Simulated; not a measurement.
# Be2C, PBE: a self-consistent calculation at fixed positions

Program: an electronic-structure code (development build), plane waves with its own PAW datasets. The cell matches entry 9009053 of the Crystallography Open Database, at 1.000 times its volume per atom.

## Input

Lengths are in Å, energies in eV and positions fractional. Keys for the starting density, mixing and convergence are left out.

```yaml
crystal:
  lattice:
    - [0.0, 2.16485, 2.16485]
    - [2.16485, 0.0, 2.16485]
    - [2.16485, 2.16485, 0.0]
  atoms:
    - { symbol: Be, position: [0.25, 0.25, 0.25] }
    - { symbol: Be, position: [0.75, 0.75, 0.75] }
    - { symbol: C, position: [0.0, 0.0, 0.0] }
kpoints:
  mp_grid: { grid: [7, 7, 7], shift: [0.0, 0.0, 0.0] }
magnetization:
  spin_polarized: false
scf:
  occupations: { method: tetrahedron }
  lower_state_search: "off"
hamiltonian:
  pseudopotentials: { kind: paw }
  xc: pbe
basis:
  ecutwfc: 420
```

## Result

- Free energy: -437.1707 eV per cell, -145.7236 eV per atom (its zero depends on the PAW datasets)
- Valence electrons: 8
- k-points at the start of the run: 20
- Spin: not polarised

Electrons near each atom are the smooth valence density's integral over a sphere (radii in Å: Be 1.31, C 1.06). The spheres may overlap, only waves up to 11 Å⁻¹ are summed, and the values aren't ionic charges.

| Atom | Electrons |
|---|---|
| Be 1 | 3.15 |
| Be 2 | 3.15 |
| C 3 | 4.17 |

Long-wave Fourier components of the smooth valence density, as its integral over the cell times exp(-iG·r), in electrons:

| h k l | d, Å | Re | Im |
|---|---|---|---|
| 0 0 1 | 2.500 | 2.00 | 0.00 |
| 0 1 0 | 2.500 | 2.00 | 0.00 |
| 1 0 0 | 2.500 | 2.00 | 0.00 |
| 1 1 1 | 2.500 | 2.00 | 0.00 |
| 0 1 1 | 2.165 | 1.15 | 0.00 |
| 1 0 1 | 2.165 | 1.15 | 0.00 |
| 1 1 0 | 2.165 | 1.15 | 0.00 |
| 0 1 -1 | 1.531 | 0.36 | 0.00 |
| 1 0 -1 | 1.531 | 0.36 | 0.00 |
| 1 1 2 | 1.531 | 0.36 | 0.00 |
| 1 2 1 | 1.531 | 0.36 | 0.00 |
| 1 -1 0 | 1.531 | 0.36 | 0.00 |
| 2 1 1 | 1.531 | 0.36 | 0.00 |
| 0 1 2 | 1.306 | 0.15 | 0.00 |

This state isn't known to be the ground state.
